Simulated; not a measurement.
# CeCl6LiBr2, r2SCAN: a self-consistent calculation at fixed positions

Program: an electronic-structure code (development build), plane waves with its own PAW datasets. The cell is a known structure type with other elements put in, at an estimated volume. It was generated, and needn't be a real material.

## Input

Lengths are in Å, energies in eV and positions fractional. Keys for the starting density, mixing and convergence are left out.

```yaml
crystal:
  lattice:
    - [0.0, 5.12929, 5.12929]
    - [5.12929, 0.0, 5.12929]
    - [5.12929, 5.12929, 0.0]
  atoms:
    - { symbol: Ce, position: [0.0, 0.0, 0.0] }
    - { symbol: Cl, position: [0.74954, 0.25046, 0.25046] }
    - { symbol: Cl, position: [0.25046, 0.74954, 0.25046] }
    - { symbol: Cl, position: [0.25046, 0.74954, 0.74954] }
    - { symbol: Cl, position: [0.74954, 0.25046, 0.74954] }
    - { symbol: Cl, position: [0.25046, 0.25046, 0.74954] }
    - { symbol: Cl, position: [0.74954, 0.74954, 0.25046] }
    - { symbol: Li, position: [0.5, 0.5, 0.5] }
    - { symbol: Br, position: [0.25, 0.25, 0.25] }
    - { symbol: Br, position: [0.75, 0.75, 0.75] }
kpoints:
  mp_grid: { grid: [3, 3, 3], shift: [0.0, 0.0, 0.0] }
magnetization:
  spin_polarized: false
scf:
  occupations: { method: fermi_dirac, width: 0.0128 }
  lower_state_search: standard
hamiltonian:
  pseudopotentials: { kind: paw }
  xc: r2scan
basis:
  ecutwfc: 500
```

## Result

- Free energy: -18893.3696 eV per cell, -1889.3370 eV per atom (its zero depends on the PAW datasets)
- Energy extrapolated to zero smearing: -18893.3600 eV per cell
- Valence electrons: 71
- k-points at the start of the run: 4
- Spin: not polarised

Electrons near each atom are the smooth valence density's integral over a sphere (radii in Å: Ce 1.40, Cl 1.28, Li 1.40, Br 1.40). The spheres may overlap, only waves up to 11 Å⁻¹ are summed, and the values aren't ionic charges.

| Atom | Electrons |
|---|---|
| Ce 1 | 9.36 |
| Cl 2 | 6.19 |
| Cl 3 | 6.19 |
| Cl 4 | 6.19 |
| Cl 5 | 6.19 |
| Cl 6 | 6.19 |
| Cl 7 | 6.19 |
| Li 8 | 2.58 |
| Br 9 | 5.70 |
| Br 10 | 5.70 |

Long-wave Fourier components of the smooth valence density, as its integral over the cell times exp(-iG·r), in electrons:

| h k l | d, Å | Re | Im |
|---|---|---|---|
| 0 0 1 | 5.923 | 6.38 | 0.00 |
| 0 1 0 | 5.923 | 6.38 | 0.00 |
| 1 0 0 | 5.923 | 6.38 | 0.00 |
| 1 1 1 | 5.923 | 6.38 | 0.00 |
| 0 1 1 | 5.129 | 11.2 | 0.00 |
| 1 0 1 | 5.129 | 11.2 | 0.00 |
| 1 1 0 | 5.129 | 11.2 | 0.00 |
| 0 1 -1 | 3.627 | 6.45 | 0.00 |
| 1 0 -1 | 3.627 | 6.45 | 0.00 |
| 1 1 2 | 3.627 | 6.45 | 0.00 |
| 1 2 1 | 3.627 | 6.45 | 0.00 |
| 1 -1 0 | 3.627 | 6.45 | 0.00 |
| 2 1 1 | 3.627 | 6.45 | 0.00 |
| 0 1 2 | 3.093 | 2.90 | 0.00 |

This state isn't known to be the ground state.
